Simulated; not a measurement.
# S2Cu3Cl2O6, a composed functional: a self-consistent calculation at fixed positions

Program: an electronic-structure code (development build), plane waves with its own PAW datasets. The cell is a known structure type with other elements put in, at an estimated volume. It was generated, and needn't be a real material.

## Input

Lengths are in Å, energies in eV and positions fractional. Keys for the starting density, mixing and convergence are left out.

```yaml
crystal:
  lattice:
    - [4.455663, 3.100555, 0.0]
    - [4.455663, -3.100555, 0.0]
    - [2.616149, 0.0, -7.095953]
  atoms:
    - { symbol: S, position: [0.84244, 0.84244, 0.73715] }
    - { symbol: S, position: [0.15756, 0.15756, 0.26285] }
    - { symbol: Cu, position: [0.0, 0.0, 0.0] }
    - { symbol: Cu, position: [0.43034, 0.43034, 0.82039] }
    - { symbol: Cu, position: [0.56966, 0.56966, 0.17961] }
    - { symbol: Cl, position: [0.28908, 0.28908, 0.62983] }
    - { symbol: Cl, position: [0.71092, 0.71092, 0.37017] }
    - { symbol: O, position: [0.72895, 0.11095, 0.8494] }
    - { symbol: O, position: [0.88905, 0.27105, 0.1506] }
    - { symbol: O, position: [0.27105, 0.88905, 0.1506] }
    - { symbol: O, position: [0.11095, 0.72895, 0.8494] }
    - { symbol: O, position: [0.3508, 0.3508, 0.1343] }
    - { symbol: O, position: [0.6492, 0.6492, 0.8657] }
kpoints:
  mp_grid: { grid: [4, 4, 3], shift: [0.0, 0.0, 0.5] }
magnetization:
  spin_polarized: false
scf:
  occupations: { method: fermi_dirac }
  lower_state_search: "off"
hamiltonian:
  pseudopotentials: { kind: paw }
  xc:
    exchange: { pbe: { weight: 1.0, kappa: 0.916, mu: 0.1479 } }
    correlation: pbesol
basis:
  ecutwfc: 420
```

## Result

- Free energy: -27088.6874 eV per cell, -2083.7452 eV per atom (its zero depends on the PAW datasets)
- Energy extrapolated to zero smearing: -27088.6045 eV per cell
- Valence electrons: 119
- k-points at the start of the run: 17
- Spin: not polarised

Electrons near each atom are the smooth valence density's integral over a sphere (radii in Å: S 1.32, Cu 1.40, Cl 1.28, O 0.95). The spheres may overlap, only waves up to 11 Å⁻¹ are summed, and the values aren't ionic charges.

| Atom | Electrons |
|---|---|
| S 1 | 6.23 |
| S 2 | 6.23 |
| Cu 3 | 19.01 |
| Cu 4 | 18.83 |
| Cu 5 | 18.83 |
| Cl 6 | 6.18 |
| Cl 7 | 6.18 |
| O 8 | 5.68 |
| O 9 | 5.68 |
| O 10 | 5.68 |
| O 11 | 5.68 |
| O 12 | 5.68 |
| O 13 | 5.68 |

Long-wave Fourier components of the smooth valence density, as its integral over the cell times exp(-iG·r), in electrons:

| h k l | d, Å | Re | Im |
|---|---|---|---|
| 0 0 1 | 7.096 | 44.7 | 0.00 |
| 0 1 0 | 4.981 | -11.4 | 0.00 |
| 1 0 0 | 4.981 | -11.4 | 0.00 |
| 0 1 1 | 4.540 | 9.31 | 0.00 |
| 1 0 1 | 4.540 | 9.31 | 0.00 |
| 1 1 1 | 4.313 | -3.56 | 0.00 |
| 1 1 0 | 4.181 | 33.2 | 0.00 |
| 0 1 -1 | 3.731 | 0.07 | 0.00 |
| 1 0 -1 | 3.731 | 0.07 | 0.00 |
| 0 0 2 | 3.548 | -17.7 | 0.00 |
| 1 1 2 | 3.333 | -16.8 | 0.00 |
| 0 1 2 | 3.220 | 20.8 | 0.00 |
| 1 0 2 | 3.220 | 20.8 | 0.00 |
| 1 1 -1 | 3.156 | 64.6 | 0.00 |

This state isn't known to be the ground state.
